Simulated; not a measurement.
# Nd2Cr2As2O2, PBE: a self-consistent calculation at fixed positions

Program: an electronic-structure code (development build), plane waves with its own PAW datasets. The cell is disordered. It was generated, and needn't be a real material.

## Input

Lengths are in Å, energies in eV and positions fractional. Keys for the starting density, mixing and convergence are left out.

```yaml
crystal:
  lattice:
    - [5.933545, 0.325253, -0.626319]
    - [0.492028, 4.978085, -0.455222]
    - [-0.81186, 0.9202, 5.112345]
  atoms:
    - { symbol: Nd, position: [0.171871, 0.784765, 0.9815] }
    - { symbol: Nd, position: [0.549358, 0.722007, 0.593969] }
    - { symbol: Cr, position: [0.90093, 0.334378, 0.03286] }
    - { symbol: Cr, position: [0.710504, 0.912642, 0.128348] }
    - { symbol: As, position: [0.815853, 0.194005, 0.557343] }
    - { symbol: As, position: [0.300326, 0.295677, 0.392097] }
    - { symbol: O, position: [0.521476, 0.215087, 0.780913] }
    - { symbol: O, position: [0.992709, 0.577806, 0.365298] }
kpoints:
  mp_grid: { grid: [3, 4, 4], shift: [0.0, 0.5, 0.5] }
magnetization:
  spin_polarized: false
scf:
  occupations: { method: fermi_dirac }
  lower_state_search: "off"
hamiltonian:
  pseudopotentials: { kind: paw }
  xc: pbe
basis:
  ecutwfc: 420
```

## Result

- Free energy: -32258.2838 eV per cell, -4032.2855 eV per atom (its zero depends on the PAW datasets)
- Energy extrapolated to zero smearing: -32257.6981 eV per cell
- Valence electrons: 98
- k-points at the start of the run: 24
- Spin: not polarised

Electrons near each atom are the smooth valence density's integral over a sphere (radii in Å: Nd 1.40, Cr 1.40, As 1.40, O 0.95). The spheres may overlap, only waves up to 11 Å⁻¹ are summed, and the values aren't ionic charges.

| Atom | Electrons |
|---|---|
| Nd 1 | 11.59 |
| Nd 2 | 11.67 |
| Cr 3 | 13.24 |
| Cr 4 | 13.15 |
| As 5 | 14.01 |
| As 6 | 14.11 |
| O 7 | 5.52 |
| O 8 | 5.52 |

Long-wave Fourier components of the smooth valence density, as the integral over the cell of the density times exp(-iG·r), in electrons:

| h k l | d, Å | Re | Im |
|---|---|---|---|
| 1 0 0 | 5.693 | 2.96 | 13.5 |
| 0 0 1 | 5.063 | -2.73 | -6.42 |
| 0 1 0 | 4.925 | 1.78 | -10.9 |
| 1 0 -1 | 4.396 | 16.1 | 11.1 |
| 1 1 0 | 4.119 | -2.47 | 3.40 |
| 0 1 1 | 3.752 | 5.99 | 13.8 |
| 1 -1 0 | 3.426 | -10.9 | 16.0 |
| 1 0 1 | 3.371 | 7.56 | -5.11 |
| 1 1 -1 | 3.351 | -4.54 | -18.6 |
| 0 1 -1 | 3.344 | 5.11 | 9.74 |
| 1 -1 -1 | 3.212 | -17.9 | 1.57 |
| 1 1 1 | 3.059 | 10.2 | 14.6 |
| 2 0 0 | 2.847 | -9.27 | 7.79 |
| 2 0 -1 | 2.815 | -3.49 | -19.1 |

This state isn't known to be the ground state. Spin polarisation was switched off, and a magnetic state may lie much lower.
